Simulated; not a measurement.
# Ru6Se8, r2SCAN +U: a self-consistent calculation at fixed positions

Program: an electronic-structure code (development build), plane waves with its own PAW datasets. The cell is a known structure type with other elements put in, then strained and with its atoms displaced. It was generated, and needn't be a real material.

## Input

Lengths are in Å, energies in eV and positions fractional. Keys for the starting density, mixing and convergence are left out.

```yaml
crystal:
  lattice:
    - [-4.161179, 4.104236, 4.012949]
    - [4.159787, -4.243036, 4.150357]
    - [3.994157, 4.076015, -4.151749]
  atoms:
    - { symbol: Ru, position: [0.292364, 0.641697, 0.397029] }
    - { symbol: Ru, position: [0.374712, 0.236013, 0.596247] }
    - { symbol: Ru, position: [0.745888, 0.888249, 0.13525] }
    - { symbol: Ru, position: [0.09049, 0.722159, 0.895611] }
    - { symbol: Ru, position: [0.622498, 0.364588, 0.2429] }
    - { symbol: Ru, position: [0.85419, 0.107858, 0.770341] }
    - { symbol: Se, position: [0.154983, 0.160712, 0.139798] }
    - { symbol: Se, position: [0.826386, 0.499313, 0.997391] }
    - { symbol: Se, position: [0.494008, 0.988415, 0.344742] }
    - { symbol: Se, position: [0.971826, 0.801029, 0.48984] }
    - { symbol: Se, position: [0.340483, 0.480156, 0.979222] }
    - { symbol: Se, position: [0.644496, 0.648152, 0.668988] }
    - { symbol: Se, position: [0.972831, 0.332732, 0.475957] }
    - { symbol: Se, position: [0.495271, 0.987825, 0.844296] }
kpoints:
  mp_grid: { grid: [3, 3, 3], shift: [0.0, 0.0, 0.5] }
magnetization:
  spin_polarized: false
scf:
  occupations: { method: fermi_dirac }
  lower_state_search: "off"
hamiltonian:
  pseudopotentials: { kind: paw }
  xc: r2scan
  hubbard:
    projectors: all-electron-ortho-atomic
    sites: [{ species: Ru, l: d, u: 3.52, j: 0.9 }]
basis:
  ecutwfc: 500
```

## Result

- Free energy: -79147.7395 eV per cell, -5653.4100 eV per atom (its zero depends on the PAW datasets)
- Energy extrapolated to zero smearing: -79147.5364 eV per cell
- Valence electrons: 224
- k-points at the start of the run: 14
- Spin: not polarised

Electrons near each atom are the smooth valence density's integral over a sphere (radii in Å: Ru 1.40, Se 1.40). The spheres may overlap, only waves up to 11 Å⁻¹ are summed, and the values aren't ionic charges.

| Atom | Electrons |
|---|---|
| Ru 1 | 14.84 |
| Ru 2 | 14.80 |
| Ru 3 | 14.80 |
| Ru 4 | 14.82 |
| Ru 5 | 14.88 |
| Ru 6 | 14.83 |
| Se 7 | 14.97 |
| Se 8 | 14.97 |
| Se 9 | 15.00 |
| Se 10 | 14.88 |
| Se 11 | 14.90 |
| Se 12 | 14.99 |
| Se 13 | 14.91 |
| Se 14 | 14.97 |

Eigenvalues of the Hubbard occupation matrices (for one spin):

- Ru 1 4d: 0.44 0.47 0.90 0.91 0.94
- Ru 2 4d: 0.42 0.47 0.89 0.93 0.95
- Ru 3 4d: 0.45 0.66 0.68 0.90 0.96
- Ru 4 4d: 0.47 0.48 0.87 0.91 0.94
- Ru 5 4d: 0.46 0.61 0.78 0.84 0.96
- Ru 6 4d: 0.44 0.53 0.84 0.90 0.96

Long-wave Fourier components of the smooth valence density, as its integral over the cell times exp(-iG·r), in electrons:

| h k l | d, Å | Re | Im |
|---|---|---|---|
| 1 -1 0 | 5.892 | -0.69 | 0.12 |
| 0 1 -1 | 5.875 | 4.31 | -0.26 |
| 1 0 -1 | 5.770 | 6.94 | 2.11 |
| 0 1 0 | 5.762 | -1.17 | 1.25 |
| 1 0 0 | 5.678 | -5.85 | 7.85 |
| 0 0 1 | 5.656 | 2.23 | -1.98 |
| 1 -1 1 | 4.086 | 3.02 | 1.55 |
| 1 1 -1 | 4.080 | 3.70 | 4.16 |
| 1 -1 -1 | 4.074 | 4.47 | -1.31 |
| 1 -2 1 | 3.419 | 7.19 | -1.05 |
| 1 -2 0 | 3.393 | -14.2 | 17.0 |
| 0 2 -1 | 3.392 | 11.2 | 2.08 |
| 2 -1 -1 | 3.357 | 9.17 | 8.40 |
| 1 1 -2 | 3.348 | 7.73 | -3.96 |

This state isn't known to be the ground state.
